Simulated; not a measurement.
# I2O2Br2, r2SCAN50: a self-consistent calculation at fixed positions

Program: an electronic-structure code (development build), plane waves with its own PAW datasets. The cell matches entry 9009193 of the Crystallography Open Database, at 0.991 times its volume per atom.

## Input

Lengths are in Å, energies in eV and positions fractional. Keys for the starting density, mixing and convergence are left out.

```yaml
crystal:
  lattice:
    - [4.037091, 0.0, 0.0]
    - [0.0, 3.600379, 0.0]
    - [0.0, 0.0, 8.62356]
  atoms:
    - { symbol: I, position: [0.0, 0.5, 0.113] }
    - { symbol: I, position: [0.5, 0.0, 0.887] }
    - { symbol: O, position: [0.0, 0.0, 0.98] }
    - { symbol: O, position: [0.5, 0.5, 0.02] }
    - { symbol: Br, position: [0.0, 0.0, 0.336] }
    - { symbol: Br, position: [0.5, 0.5, 0.664] }
kpoints:
  mp_grid: { grid: [3, 3, 1], shift: [0, 0, 0] }
magnetization:
  spin_polarized: false
scf:
  occupations: { method: fermi_dirac }
hamiltonian:
  pseudopotentials: { kind: paw }
  xc: r2scan50
basis:
  ecutwfc: 500
```

## Result

The hybrid ran on the mesh above. Its free energy and density were then corrected to a 5×5×2 mesh, by adding the change that an r2SCAN run showed between the two meshes.

- Free energy: -21760.4632 eV per cell, -3626.7439 eV per atom (its zero depends on the PAW datasets)
- Valence electrons: 60
- k-points at the start of the run: 4
- Spin: not polarised

Electrons near each atom are the smooth valence density's integral over a sphere (radii in Å: I 1.40, O 0.95, Br 1.40). The spheres may overlap, only waves up to 11 Å⁻¹ are summed, and the values aren't ionic charges.

| Atom | Electrons |
|---|---|
| I 1 | 15.21 |
| I 2 | 15.21 |
| O 3 | 5.79 |
| O 4 | 5.79 |
| Br 5 | 6.17 |
| Br 6 | 6.17 |

Long-wave Fourier components of the smooth valence density, as its integral over the cell times exp(-iG·r), in electrons:

| h k l | d, Å | Re | Im |
|---|---|---|---|
| 0 0 1 | 8.624 | 28.6 | 0.00 |
| 0 0 2 | 4.312 | 9.47 | 0.00 |
| 1 0 1 | 3.656 | 0.00 | -20.3 |
| 1 0 -1 | 3.656 | 0.00 | 20.3 |
| 0 1 1 | 3.322 | 0.00 | 9.46 |
| 0 1 -1 | 3.322 | 0.00 | -9.46 |
| 1 0 2 | 2.947 | 0.00 | -12.3 |
| 1 0 -2 | 2.947 | 0.00 | 12.3 |
| 0 0 3 | 2.874 | 3.12 | 0.00 |
| 0 1 2 | 2.764 | 0.00 | 24.8 |
| 0 1 -2 | 2.764 | 0.00 | -24.8 |
| 1 1 0 | 2.687 | -5.40 | 0.00 |
| 1 -1 0 | 2.687 | -5.40 | 0.00 |
| 1 1 1 | 2.565 | -7.25 | 0.00 |

This state isn't known to be the ground state.
